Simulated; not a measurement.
# K2Gd2S4, a composed functional: a self-consistent calculation at fixed positions

Program: an electronic-structure code (development build), plane waves with its own PAW datasets. The cell is strained, with displaced atoms. It was generated, and needn't be a real material.

## Input

Lengths are in Å, energies in eV and positions fractional. Keys for the starting density, mixing and convergence are left out.

```yaml
crystal:
  lattice:
    - [6.077176, 3.608587, 0.017636]
    - [-1.970677, 3.51324, 0.018138]
    - [-0.027974, -2.320781, 7.253429]
  atoms:
    - { symbol: K, position: [0.037697, 0.9703, 0.982805] }
    - { symbol: K, position: [0.491539, 0.613705, 0.028615] }
    - { symbol: Gd, position: [0.252883, 0.724314, 0.483731] }
    - { symbol: Gd, position: [0.76668, 0.217112, 0.498387] }
    - { symbol: S, position: [0.113772, 0.337569, 0.704869] }
    - { symbol: S, position: [0.639589, 0.912367, 0.760824] }
    - { symbol: S, position: [0.384952, 0.186889, 0.31546] }
    - { symbol: S, position: [0.888272, 0.567672, 0.262853] }
kpoints:
  mp_grid: { grid: [3, 5, 3], shift: [0.0, 0.5, 0.5] }
magnetization:
  spin_polarized: false
scf:
  occupations: { method: fermi_dirac, width: 0.0118 }
  lower_state_search: "off"
hamiltonian:
  pseudopotentials: { kind: paw }
  xc: { exchange: b88, correlation: pbe }
basis:
  ecutwfc: 420
```

## Result

- Free energy: -25427.9428 eV per cell, -3178.4928 eV per atom (its zero depends on the PAW datasets)
- Energy extrapolated to zero smearing: -25427.9352 eV per cell
- Valence electrons: 78
- k-points at the start of the run: 23
- Spin: not polarised

Electrons near each atom are the smooth valence density's integral over a sphere (radii in Å: K 1.40, Gd 1.40, S 1.32). The spheres may overlap, only waves up to 11 Å⁻¹ are summed, and the values aren't ionic charges.

| Atom | Electrons |
|---|---|
| K 1 | 7.90 |
| K 2 | 7.89 |
| Gd 3 | 15.86 |
| Gd 4 | 15.76 |
| S 5 | 5.37 |
| S 6 | 5.25 |
| S 7 | 5.48 |
| S 8 | 5.32 |

Long-wave Fourier components of the smooth valence density, as its integral over the cell times exp(-iG·r), in electrons:

| h k l | d, Å | Re | Im |
|---|---|---|---|
| 0 0 1 | 7.265 | -20.0 | -2.04 |
| 1 0 0 | 6.980 | 1.87 | -1.74 |
| 1 0 -1 | 5.476 | 0.27 | -1.90 |
| 1 0 1 | 4.683 | -3.04 | 2.08 |
| 0 1 0 | 3.889 | 1.19 | 2.00 |
| 0 1 -1 | 3.872 | 0.14 | 2.27 |
| 0 0 2 | 3.633 | 22.7 | 3.68 |
| 2 0 0 | 3.490 | -11.6 | 0.92 |
| 1 1 -1 | 3.485 | -10.8 | -5.04 |
| 1 0 -2 | 3.449 | -1.79 | -2.85 |
| 1 -1 0 | 3.422 | -13.5 | 7.63 |
| 1 1 0 | 3.374 | 20.6 | -0.30 |
| 2 0 -1 | 3.356 | 19.9 | -5.40 |
| 1 -1 1 | 3.295 | 19.8 | -1.70 |

This state isn't known to be the ground state.
